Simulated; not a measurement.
# Y2Cl2Ge2O8, r2SCAN: a self-consistent calculation at fixed positions

Program: an electronic-structure code (development build), plane waves with its own PAW datasets. The cell is a known structure type with other elements put in, at an estimated volume. It was generated, and needn't be a real material.

## Input

Lengths are in Å, energies in eV and positions fractional. Keys for the starting density, mixing and convergence are left out.

```yaml
crystal:
  lattice:
    - [5.092969, 3.601843, 0.0]
    - [5.092969, -3.601843, 0.0]
    - [2.006461, 0.0, -6.509957]
  atoms:
    - { symbol: "Y", position: [0.22105, 0.22105, 0.88962] }
    - { symbol: "Y", position: [0.77895, 0.77895, 0.11038] }
    - { symbol: Cl, position: [0.00979, 0.00979, 0.23778] }
    - { symbol: Cl, position: [0.99021, 0.99021, 0.76222] }
    - { symbol: Ge, position: [0.36315, 0.36315, 0.2692] }
    - { symbol: Ge, position: [0.63685, 0.63685, 0.7308] }
    - { symbol: O, position: [0.2958, 0.2958, 0.5338] }
    - { symbol: O, position: [0.7042, 0.7042, 0.4662] }
    - { symbol: O, position: [0.4583, 0.4583, 0.797] }
    - { symbol: O, position: [0.5417, 0.5417, 0.203] }
    - { symbol: O, position: [0.50958, 0.88778, 0.8468] }
    - { symbol: O, position: [0.11222, 0.49042, 0.1532] }
    - { symbol: O, position: [0.49042, 0.11222, 0.1532] }
    - { symbol: O, position: [0.88778, 0.50958, 0.8468] }
kpoints:
  mp_grid: { grid: [3, 3, 3], shift: [0.0, 0.0, 0.5] }
magnetization:
  spin_polarized: false
scf:
  occupations: { method: cold, width: 0.1215 }
  lower_state_search: "off"
hamiltonian:
  pseudopotentials: { kind: paw }
  xc: r2scan
basis:
  ecutwfc: 500
```

## Result

- Free energy: -23044.8757 eV per cell, -1646.0625 eV per atom (its zero depends on the PAW datasets)
- Energy extrapolated to zero smearing: -23044.8870 eV per cell
- Valence electrons: 112
- k-points at the start of the run: 10
- Spin: not polarised

Electrons near each atom are the smooth valence density's integral over a sphere (radii in Å: Y 1.40, Cl 1.28, Ge 1.40, O 0.95). The spheres may overlap, only waves up to 11 Å⁻¹ are summed, and the values aren't ionic charges.

| Atom | Electrons |
|---|---|
| Y 1 | 8.78 |
| Y 2 | 8.78 |
| Cl 3 | 6.18 |
| Cl 4 | 6.18 |
| Ge 5 | 14.90 |
| Ge 6 | 14.90 |
| O 7 | 5.62 |
| O 8 | 5.62 |
| O 9 | 5.62 |
| O 10 | 5.62 |
| O 11 | 5.68 |
| O 12 | 5.68 |
| O 13 | 5.68 |
| O 14 | 5.68 |

Long-wave Fourier components of the smooth valence density, as its integral over the cell times exp(-iG·r), in electrons:

| h k l | d, Å | Re | Im |
|---|---|---|---|
| 0 0 1 | 6.510 | 16.8 | 0.00 |
| 0 1 0 | 5.790 | -17.8 | 0.00 |
| 1 0 0 | 5.790 | -17.8 | 0.00 |
| 1 1 0 | 4.867 | -24.2 | 0.00 |
| 0 1 1 | 4.761 | -6.49 | 0.00 |
| 1 0 1 | 4.761 | -6.49 | 0.00 |
| 1 1 1 | 4.602 | 20.7 | 0.00 |
| 0 1 -1 | 3.993 | 12.5 | 0.00 |
| 1 0 -1 | 3.993 | 12.5 | 0.00 |
| 1 -1 0 | 3.602 | 47.0 | 0.00 |
| 1 1 -1 | 3.442 | -31.4 | 0.00 |
| 0 0 2 | 3.255 | -30.4 | 0.00 |
| 1 1 2 | 3.172 | -5.85 | 0.00 |
| 1 -1 1 | 3.152 | -7.19 | 0.00 |

This state isn't known to be the ground state.
